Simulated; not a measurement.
# Lu2O6B2, HSE06: a self-consistent calculation at fixed positions

Program: an electronic-structure code (development build), plane waves with its own PAW datasets. The cell is strained, with displaced atoms. It was generated, and needn't be a real material.

## Input

Lengths are in Å, energies in eV and positions fractional. Keys for the starting density, mixing and convergence are left out.

```yaml
crystal:
  lattice:
    - [2.356725, 4.333351, 0.063749]
    - [-2.525828, 4.430983, 0.010589]
    - [-2.411016, 1.556721, 5.236842]
  atoms:
    - { symbol: Lu, position: [0.999281, 0.002062, 0.996883] }
    - { symbol: Lu, position: [0.495864, 0.996146, 0.510094] }
    - { symbol: O, position: [0.967796, 0.795217, 0.745398] }
    - { symbol: O, position: [0.252056, 0.223636, 0.749893] }
    - { symbol: O, position: [0.530567, 0.489198, 0.75418] }
    - { symbol: O, position: [0.017967, 0.24473, 0.254208] }
    - { symbol: O, position: [0.744334, 0.767145, 0.242495] }
    - { symbol: O, position: [0.482035, 0.506693, 0.259006] }
    - { symbol: B, position: [0.22426, 0.5014, 0.774326] }
    - { symbol: B, position: [0.753336, 0.494542, 0.260135] }
kpoints:
  mp_grid: { grid: [3, 3, 2], shift: [0, 0, 0] }
magnetization:
  spin_polarized: false
scf:
  occupations: { method: methfessel_paxton, width: 0.047 }
hamiltonian:
  pseudopotentials: { kind: paw }
  xc: hse06
basis:
  ecutwfc: 420
```

## Result

The hybrid ran on the mesh above. Its free energy and density were then corrected to a 5×5×4 mesh, by adding the change that a PBE run showed between the two meshes.

- Free energy: -33195.1668 eV per cell, -3319.5167 eV per atom (its zero depends on the PAW datasets)
- Valence electrons: 92
- k-points at the start of the run: 10
- Spin: not polarised

Electrons near each atom are the smooth valence density's integral over a sphere (radii in Å: Lu 1.40, O 0.95, B 1.15). The spheres may overlap, only waves up to 11 Å⁻¹ are summed, and the values aren't ionic charges.

| Atom | Electrons |
|---|---|
| Lu 1 | 22.95 |
| Lu 2 | 22.93 |
| O 3 | 6.03 |
| O 4 | 5.94 |
| O 5 | 5.87 |
| O 6 | 6.04 |
| O 7 | 6.00 |
| O 8 | 6.00 |
| B 9 | 5.14 |
| B 10 | 6.43 |

Long-wave Fourier components of the smooth valence density, as the integral over the cell of the density times exp(-iG·r), in electrons:

| h k l | d, Å | Re | Im |
|---|---|---|---|
| 0 0 1 | 5.250 | 0.00 | 1.66 |
| 1 1 0 | 4.199 | -0.15 | -1.96 |
| 0 1 1 | 4.168 | 0.69 | 2.82 |
| 1 0 0 | 4.080 | -0.01 | 0.53 |
| 1 1 1 | 3.857 | 27.0 | 0.87 |
| 0 1 0 | 3.816 | 28.1 | -0.10 |
| 1 0 -1 | 3.658 | 27.8 | 1.13 |
| 1 0 1 | 2.911 | 42.0 | 0.07 |
| 1 1 -1 | 2.902 | 42.5 | 1.04 |
| 0 1 2 | 2.899 | 42.9 | -2.26 |
| 0 0 2 | 2.625 | 4.76 | -0.71 |
| 1 1 2 | 2.579 | 0.52 | 3.32 |
| 0 1 -1 | 2.562 | -0.37 | -2.99 |
| 1 2 1 | 2.550 | 23.5 | -0.36 |

This state isn't known to be the ground state.
